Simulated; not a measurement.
# Zr2F12Cs4Se, a composed functional: a self-consistent calculation at fixed positions

Program: an electronic-structure code (development build), plane waves with its own PAW datasets. The cell is a crystal's, with a point defect. It was generated, and needn't be a real material.

## Input

Lengths are in Å, energies in eV and positions fractional. Keys for the starting density, mixing and convergence are left out.

```yaml
crystal:
  lattice:
    - [3.210889, 5.695101, 0.095926]
    - [-3.233943, 5.708411, 0.114423]
    - [-0.028913, 0.189841, 10.158545]
  atoms:
    - { symbol: Zr, position: [0.000217, 0.001357, 0.99868] }
    - { symbol: Zr, position: [0.000156, 0.001542, 0.499924] }
    - { symbol: F, position: [0.156697, 0.682796, 0.096071] }
    - { symbol: F, position: [0.162123, 0.67929, 0.598807] }
    - { symbol: F, position: [0.162409, 0.159742, 0.102542] }
    - { symbol: F, position: [0.160904, 0.157119, 0.601302] }
    - { symbol: F, position: [0.682877, 0.161187, 0.09393] }
    - { symbol: F, position: [0.679124, 0.160175, 0.601324] }
    - { symbol: F, position: [0.842828, 0.31042, 0.40312] }
    - { symbol: F, position: [0.840668, 0.319484, 0.902902] }
    - { symbol: F, position: [0.316525, 0.842437, 0.399444] }
    - { symbol: F, position: [0.324415, 0.836105, 0.907328] }
    - { symbol: F, position: [0.837049, 0.839953, 0.40645] }
    - { symbol: F, position: [0.841716, 0.836632, 0.901154] }
    - { symbol: Cs, position: [0.341825, 0.329092, 0.347928] }
    - { symbol: Cs, position: [0.334185, 0.33116, 0.843369] }
    - { symbol: Cs, position: [0.66574, 0.666069, 0.158322] }
    - { symbol: Cs, position: [0.672008, 0.66556, 0.656096] }
    - { symbol: Se, position: [0.963949, 0.10529, 0.746134] }
kpoints:
  mp_grid: { grid: [3, 3, 2], shift: [0.0, 0.0, 0.5] }
magnetization:
  spin_polarized: false
scf:
  occupations: { method: fermi_dirac }
  lower_state_search: "off"
hamiltonian:
  pseudopotentials: { kind: paw }
  xc: { exchange: r2scan, correlation: pbe }
basis:
  ecutwfc: 500
```

## Result

- Free energy: -46349.4400 eV per cell, -2439.4442 eV per atom (its zero depends on the PAW datasets)
- Energy extrapolated to zero smearing: -46349.3633 eV per cell
- Valence electrons: 160
- k-points at the start of the run: 9
- Spin: not polarised

Electrons near each atom are the smooth valence density's integral over a sphere (radii in Å: Zr 1.40, F 0.96, Cs 1.40, Se 1.40). The spheres may overlap, only waves up to 11 Å⁻¹ are summed, and the values aren't ionic charges.

| Atom | Electrons |
|---|---|
| Zr 1 | 10.37 |
| Zr 2 | 10.41 |
| F 3 | 6.77 |
| F 4 | 6.77 |
| F 5 | 6.74 |
| F 6 | 6.76 |
| F 7 | 6.77 |
| F 8 | 6.79 |
| F 9 | 6.78 |
| F 10 | 6.82 |
| F 11 | 6.77 |
| F 12 | 6.78 |
| F 13 | 6.75 |
| F 14 | 6.74 |
| Cs 15 | 6.70 |
| Cs 16 | 6.70 |
| Cs 17 | 6.69 |
| Cs 18 | 6.71 |
| Se 19 | 15.28 |

Long-wave Fourier components of the smooth valence density, as its integral over the cell times exp(-iG·r), in electrons:

| h k l | d, Å | Re | Im |
|---|---|---|---|
| 0 0 1 | 10.153 | -0.36 | 15.7 |
| 1 1 0 | 5.699 | 35.9 | -5.94 |
| 0 1 0 | 5.619 | 34.5 | -8.72 |
| 1 0 0 | 5.601 | 36.4 | 3.34 |
| 0 0 2 | 5.077 | 21.3 | -0.82 |
| 1 1 1 | 5.050 | 4.76 | 11.8 |
| 0 1 1 | 4.966 | 7.70 | 10.9 |
| 1 0 1 | 4.932 | -3.80 | 13.3 |
| 1 1 -1 | 4.893 | -5.17 | -12.3 |
| 1 0 -1 | 4.877 | 3.11 | -13.8 |
| 0 1 -1 | 4.869 | -8.83 | -9.72 |
| 1 1 2 | 3.862 | 15.7 | 5.53 |
| 0 1 2 | 3.811 | 8.91 | 7.83 |
| 1 0 2 | 3.787 | 6.76 | -3.39 |

This state isn't known to be the ground state.
